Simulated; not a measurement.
# Pt3Er3In3, PBE: a self-consistent calculation at fixed positions

Program: an electronic-structure code (development build), plane waves with its own PAW datasets. The cell is strained, with displaced atoms. It was generated, and needn't be a real material.

## Input

Lengths are in Å, energies in eV and positions fractional. Keys for the starting density, mixing and convergence are left out.

```yaml
crystal:
  lattice:
    - [7.4162, -0.039383, -0.104269]
    - [-3.742207, 6.699986, 0.032096]
    - [-0.05221, -0.011586, 3.840681]
  atoms:
    - { symbol: Pt, position: [0.340385, 0.681749, 0.981237] }
    - { symbol: Pt, position: [0.6706, 0.321623, 0.992945] }
    - { symbol: Er, position: [0.596355, 0.013144, 0.513549] }
    - { symbol: Er, position: [0.405637, 0.418911, 0.493048] }
    - { symbol: Er, position: [0.998852, 0.569275, 0.490808] }
    - { symbol: Pt, position: [0.999547, 0.995974, 0.495525] }
    - { symbol: In, position: [0.244247, 0.017013, 0.996531] }
    - { symbol: In, position: [0.771775, 0.769669, 0.005426] }
    - { symbol: In, position: [0.021106, 0.249744, 0.040268] }
kpoints:
  mp_grid: { grid: [3, 3, 5], shift: [0.5, 0.0, 0.5] }
magnetization:
  spin_polarized: true
scf:
  occupations: { method: fermi_dirac }
hamiltonian:
  pseudopotentials: { kind: paw }
  xc: pbe
basis:
  ecutwfc: 420
```

## Result

- Free energy: -90631.7658 eV per cell, -10070.1962 eV per atom (its zero depends on the PAW datasets)
- Energy extrapolated to zero smearing: -90631.5442 eV per cell
- Valence electrons: 159
- k-points at the start of the run: 23
- Spin: collinear
- Total spin moment of the cell: about 7.7 μB

Electrons near each atom are the smooth valence density's integral over a sphere (radii in Å: Pt 1.40, Er 1.40, In 1.40). The spheres may overlap, only waves up to 11 Å⁻¹ are summed, and the values aren't ionic charges. The spin moments are the program's own, from other spheres that don't overlap.

| Atom | Electrons | Spin moment, μB |
|---|---|---|
| Pt 1 | 17.01 | 0.01 |
| Pt 2 | 17.03 | 0.01 |
| Er 3 | 19.98 | 2.58 |
| Er 4 | 19.95 | 2.56 |
| Er 5 | 19.96 | 2.57 |
| Pt 6 | 17.34 | 0.00 |
| In 7 | 11.72 | 0.00 |
| In 8 | 11.69 | 0.00 |
| In 9 | 11.73 | 0.00 |

Long-wave Fourier components of the smooth valence density, as its integral over the cell times exp(-iG·r), in electrons:

| h k l | d, Å | Re | Im |
|---|---|---|---|
| 0 1 0 | 6.680 | -0.35 | -3.71 |
| 1 -1 0 | 6.512 | -2.83 | 2.99 |
| 1 0 0 | 6.454 | 0.06 | -0.64 |
| 0 0 1 | 3.840 | -9.58 | -0.90 |
| 1 -2 0 | 3.835 | 13.8 | 9.09 |
| 1 1 0 | 3.800 | 8.14 | 15.7 |
| 2 -1 0 | 3.707 | 13.0 | -18.1 |
| 0 2 0 | 3.340 | 21.8 | -0.02 |
| 1 0 -1 | 3.340 | -4.50 | 3.93 |
| 1 -1 -1 | 3.339 | -3.48 | 0.76 |
| 0 1 -1 | 3.338 | 1.66 | -0.35 |
| 0 1 1 | 3.320 | -3.17 | 3.01 |
| 1 -1 1 | 3.277 | -2.42 | -5.10 |
| 1 0 1 | 3.261 | -4.79 | -5.71 |

This state isn't known to be the ground state. An open f shell has many self-consistent states, and a run often ends in a higher one.
